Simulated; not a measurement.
# V6Ni2, a composed functional: a self-consistent calculation at fixed positions

Program: an electronic-structure code (development build), plane waves with its own PAW datasets. The cell is a known structure type with other elements put in, at an estimated volume. It was generated, and needn't be a real material.

## Input

Lengths are in Å, energies in eV and positions fractional. Keys for the starting density, mixing and convergence are left out.

```yaml
crystal:
  lattice:
    - [4.655005, 0.0, 0.0]
    - [0.0, 4.655005, 0.0]
    - [0.0, 0.0, 4.655005]
  atoms:
    - { symbol: V, position: [0.25, 0.0, 0.5] }
    - { symbol: V, position: [0.5, 0.75, 0.0] }
    - { symbol: V, position: [0.75, 0.0, 0.5] }
    - { symbol: V, position: [0.5, 0.25, 0.0] }
    - { symbol: V, position: [0.0, 0.5, 0.75] }
    - { symbol: V, position: [0.0, 0.5, 0.25] }
    - { symbol: Ni, position: [0.0, 0.0, 0.0] }
    - { symbol: Ni, position: [0.5, 0.5, 0.5] }
kpoints:
  mp_grid: { grid: [2, 2, 2], shift: [0, 0, 0] }
magnetization:
  spin_polarized: false
scf:
  occupations: { method: fermi_dirac }
hamiltonian:
  pseudopotentials: { kind: paw }
  xc:
    exchange: pbe
    correlation: pbe
    exx: [{ coeff: 0.24, omega: 0.979 }, { coeff: 0.08 }]
basis:
  ecutwfc: 420
```

## Result

The hybrid ran on the mesh above. Its free energy and density were then corrected to a 4×4×4 mesh, by adding the change that a PBE run showed between the two meshes.

- Free energy: -29146.0401 eV per cell, -3643.2550 eV per atom (its zero depends on the PAW datasets)
- Valence electrons: 114
- k-points at the start of the run: 4
- Spin: not polarised

Electrons near each atom are the smooth valence density's integral over a sphere (radii in Å: V 1.40, Ni 1.38). The spheres may overlap, only waves up to 11 Å⁻¹ are summed, and the values aren't ionic charges.

| Atom | Electrons |
|---|---|
| V 1 | 12.56 |
| V 2 | 12.56 |
| V 3 | 12.56 |
| V 4 | 12.56 |
| V 5 | 12.56 |
| V 6 | 12.56 |
| Ni 7 | 18.14 |
| Ni 8 | 18.14 |

Long-wave Fourier components of the smooth valence density, as its integral over the cell times exp(-iG·r), in electrons:

| h k l | d, Å | Re | Im |
|---|---|---|---|
| 0 1 1 | 3.292 | 10.7 | 0.00 |
| 0 1 -1 | 3.292 | 10.7 | 0.00 |
| 1 0 1 | 3.292 | 10.7 | 0.00 |
| 1 0 -1 | 3.292 | 10.7 | 0.00 |
| 1 1 0 | 3.292 | 10.7 | 0.00 |
| 1 -1 0 | 3.292 | 10.7 | 0.00 |
| 0 0 2 | 2.328 | 37.0 | 0.00 |
| 0 2 0 | 2.328 | 37.0 | 0.00 |
| 2 0 0 | 2.328 | 37.0 | 0.00 |
| 0 1 2 | 2.082 | 23.5 | 0.00 |
| 0 1 -2 | 2.082 | 23.5 | 0.00 |
| 0 2 1 | 2.082 | -23.5 | 0.00 |
| 0 2 -1 | 2.082 | -23.5 | 0.00 |
| 1 0 2 | 2.082 | -23.5 | 0.00 |

This state isn't known to be the ground state.
